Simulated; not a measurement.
# Zn3Dy3Pt3, r2SCAN: a self-consistent calculation at fixed positions

Program: an electronic-structure code (development build), plane waves with its own PAW datasets. The cell is a known structure type with other elements put in, at an estimated volume. It was generated, and needn't be a real material.

## Input

Lengths are in Å, energies in eV and positions fractional. Keys for the starting density, mixing and convergence are left out.

```yaml
crystal:
  lattice:
    - [7.23307974, 0.0, 0.0]
    - [-3.61653987, 6.26403313, 0.0]
    - [0.0, 0.0, 4.00877286]
  atoms:
    - { symbol: Zn, position: [0.7553, 0.0, 0.5] }
    - { symbol: Zn, position: [0.2447, 0.2447, 0.5] }
    - { symbol: Zn, position: [0.0, 0.7553, 0.5] }
    - { symbol: Dy, position: [0.41136, 0.0, 0.0] }
    - { symbol: Dy, position: [0.58864, 0.58864, 0.0] }
    - { symbol: Dy, position: [0.0, 0.41136, 0.0] }
    - { symbol: Pt, position: [0.0, 0.0, 0.0] }
    - { symbol: Pt, position: [0.3333, 0.6667, 0.5] }
    - { symbol: Pt, position: [0.6667, 0.3333, 0.5] }
kpoints:
  mp_grid: { grid: [3, 3, 5], shift: [0.0, 0.0, 0.5] }
magnetization:
  spin_polarized: false
scf:
  occupations: { method: fermi_dirac }
  lower_state_search: standard
hamiltonian:
  pseudopotentials: { kind: paw }
  xc: r2scan
basis:
  ecutwfc: 500
```

## Result

- Free energy: -79436.7162 eV per cell, -8826.3018 eV per atom (its zero depends on the PAW datasets)
- Energy extrapolated to zero smearing: -79436.2361 eV per cell
- Valence electrons: 150
- k-points at the start of the run: 23 (the crystal's symmetry wasn't imposed)
- Spin: not polarised

Electrons near each atom are the smooth valence density's integral over a sphere (radii in Å: Zn 1.40, Dy 1.40, Pt 1.40). The spheres may overlap, only waves up to 11 Å⁻¹ are summed, and the values aren't ionic charges.

| Atom | Electrons |
|---|---|
| Zn 1 | 11.28 |
| Zn 2 | 11.29 |
| Zn 3 | 11.28 |
| Dy 4 | 17.87 |
| Dy 5 | 17.88 |
| Dy 6 | 17.87 |
| Pt 7 | 17.08 |
| Pt 8 | 17.10 |
| Pt 9 | 17.10 |

Long-wave Fourier components of the smooth valence density, as the integral over the cell of the density times exp(-iG·r), in electrons:

| h k l | d, Å | Re | Im |
|---|---|---|---|
| 0 1 0 | 6.264 | -0.60 | 0.00 |
| 1 0 0 | 6.264 | -0.60 | 0.00 |
| 1 -1 0 | 6.264 | -0.62 | 0.00 |
| 0 0 1 | 4.009 | 2.34 | 0.00 |
| 1 1 0 | 3.616 | 11.5 | -9.82 |
| 1 -2 0 | 3.616 | 11.6 | -9.82 |
| 2 -1 0 | 3.616 | 11.6 | 9.82 |
| 0 1 1 | 3.377 | 5.10 | 0.00 |
| 0 1 -1 | 3.377 | 5.10 | 0.00 |
| 1 0 1 | 3.377 | 5.10 | 0.00 |
| 1 0 -1 | 3.377 | 5.10 | 0.00 |
| 1 -1 1 | 3.377 | 5.13 | 0.00 |
| 1 -1 -1 | 3.377 | 5.12 | 0.00 |
| 0 2 0 | 3.132 | 15.9 | 0.00 |

This state isn't known to be the ground state. Spin polarisation was switched off, and a magnetic state may lie much lower.
